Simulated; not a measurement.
# Rb4In6, r2SCAN with spin-orbit coupling: a self-consistent calculation at fixed positions

Program: an electronic-structure code (development build), plane waves with its own PAW datasets. The cell is a known structure type with other elements put in, at an estimated volume. It was generated, and needn't be a real material.

## Input

Lengths are in Å, energies in eV and positions fractional. Keys for the starting density, mixing and convergence are left out.

```yaml
crystal:
  lattice:
    - [0.0, 6.926719, 0.0]
    - [6.926719, 0.0, 0.0]
    - [3.463359, 3.463359, -8.275975]
  atoms:
    - { symbol: Rb, position: [0.25, 0.75, 0.5] }
    - { symbol: In, position: [0.9941, 0.2891, 0.0118] }
    - { symbol: In, position: [0.7109, 0.0059, 0.9882] }
    - { symbol: In, position: [0.9941, 0.6991, 0.0118] }
    - { symbol: In, position: [0.3009, 0.0059, 0.9882] }
    - { symbol: In, position: [0.1398, 0.1398, 0.7204] }
    - { symbol: In, position: [0.8602, 0.8602, 0.2796] }
    - { symbol: Rb, position: [0.388, 0.388, 0.224] }
    - { symbol: Rb, position: [0.612, 0.612, 0.776] }
    - { symbol: Rb, position: [0.75, 0.25, 0.5] }
kpoints:
  mp_grid: { grid: [3, 3, 2], shift: [0.0, 0.0, 0.5] }
magnetization:
  noncollinear: true
  spin_orbit: true
scf:
  occupations: { method: fermi_dirac }
hamiltonian:
  pseudopotentials: { kind: paw_fr }
  xc: r2scan
basis:
  ecutwfc: 500
```

## Result

- Free energy: -46711.7755 eV per cell, -4671.1776 eV per atom (its zero depends on the PAW datasets)
- Energy extrapolated to zero smearing: -46711.7658 eV per cell
- Valence electrons: 114
- k-points at the start of the run: 6
- Spin: spinor wavefunctions, with every site's spin moment under 0.01 μB

Electrons near each atom are the smooth valence density's integral over a sphere (radii in Å: Rb 1.40, In 1.40). The spheres may overlap, only waves up to 11 Å⁻¹ are summed, and the values aren't ionic charges.

| Atom | Electrons |
|---|---|
| Rb 1 | 7.45 |
| In 2 | 11.48 |
| In 3 | 11.48 |
| In 4 | 11.48 |
| In 5 | 11.48 |
| In 6 | 11.41 |
| In 7 | 11.41 |
| Rb 8 | 7.45 |
| Rb 9 | 7.45 |
| Rb 10 | 7.45 |

Long-wave Fourier components of the smooth valence density, as the integral over the cell of the density times exp(-iG·r), in electrons:

| h k l | d, Å | Re | Im |
|---|---|---|---|
| 0 0 1 | 8.276 | 30.2 | 0.00 |
| 0 1 1 | 6.390 | 19.9 | 1.09 |
| 1 0 1 | 6.390 | 19.9 | -1.09 |
| 0 1 0 | 6.390 | 19.9 | -1.09 |
| 1 0 0 | 6.390 | 19.9 | 1.09 |
| 1 1 1 | 4.898 | 9.21 | 0.00 |
| 1 -1 0 | 4.898 | 9.19 | 0.00 |
| 0 1 2 | 4.316 | 2.70 | 2.76 |
| 1 0 2 | 4.316 | 2.70 | -2.76 |
| 0 1 -1 | 4.316 | 2.70 | -2.76 |
| 1 0 -1 | 4.316 | 2.70 | 2.76 |
| 1 1 2 | 4.215 | -1.15 | 0.00 |
| 1 1 0 | 4.215 | -1.14 | 0.00 |
| 1 -1 1 | 4.215 | -1.14 | 0.00 |

This state isn't known to be the ground state.
